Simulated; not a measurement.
# Ru2Rh4, HSE06: a self-consistent calculation at fixed positions

Program: an electronic-structure code (development build), plane waves with its own PAW datasets. The cell is a known structure type with other elements put in, at an estimated volume. It was generated, and needn't be a real material.

## Input

Lengths are in Å, energies in eV and positions fractional. Keys for the starting density, mixing and convergence are left out.

```yaml
crystal:
  lattice:
    - [0.0, 3.302853, 3.302853]
    - [3.302853, 0.0, 3.302853]
    - [3.302853, 3.302853, 0.0]
  atoms:
    - { symbol: Ru, position: [0.0, 0.0, 0.0] }
    - { symbol: Ru, position: [0.25, 0.25, 0.25] }
    - { symbol: Rh, position: [0.625, 0.625, 0.625] }
    - { symbol: Rh, position: [0.125, 0.625, 0.625] }
    - { symbol: Rh, position: [0.625, 0.625, 0.125] }
    - { symbol: Rh, position: [0.625, 0.125, 0.625] }
kpoints:
  mp_grid: { grid: [3, 3, 3], shift: [0, 0, 0] }
magnetization:
  spin_polarized: false
scf:
  occupations: { method: fermi_dirac }
hamiltonian:
  pseudopotentials: { kind: paw }
  xc: hse06
basis:
  ecutwfc: 420
```

## Result

The hybrid ran on the mesh above. Its free energy and density were then corrected to a 5×5×5 mesh, by adding the change that a PBE run showed between the two meshes.

- Free energy: -37373.3201 eV per cell, -6228.8867 eV per atom (its zero depends on the PAW datasets)
- Valence electrons: 100
- k-points at the start of the run: 4
- Spin: not polarised

Electrons near each atom are the smooth valence density's integral over a sphere (radii in Å: Ru 1.40, Rh 1.40). The spheres may overlap, only waves up to 11 Å⁻¹ are summed, and the values aren't ionic charges.

| Atom | Electrons |
|---|---|
| Ru 1 | 15.29 |
| Ru 2 | 15.29 |
| Rh 3 | 17.49 |
| Rh 4 | 17.49 |
| Rh 5 | 17.49 |
| Rh 6 | 17.49 |

Long-wave Fourier components of the smooth valence density, as its integral over the cell times exp(-iG·r), in electrons:

| h k l | d, Å | Re | Im |
|---|---|---|---|
| 0 0 1 | 3.814 | -6.29 | 6.29 |
| 0 1 0 | 3.814 | -6.29 | 6.29 |
| 1 0 0 | 3.814 | -6.29 | 6.29 |
| 1 1 1 | 3.814 | -6.29 | -6.29 |
| 0 1 -1 | 2.336 | 14.4 | 0.00 |
| 1 0 -1 | 2.336 | 14.4 | 0.00 |
| 1 1 2 | 2.336 | 14.4 | 0.00 |
| 1 2 1 | 2.336 | 14.4 | 0.00 |
| 1 -1 0 | 2.336 | 14.4 | 0.00 |
| 2 1 1 | 2.336 | 14.4 | 0.00 |
| 0 1 2 | 1.992 | 15.0 | 15.0 |
| 0 2 1 | 1.992 | 15.0 | 15.0 |
| 1 0 2 | 1.992 | 15.0 | 15.0 |
| 1 1 -1 | 1.992 | 15.0 | -15.0 |

This state isn't known to be the ground state.
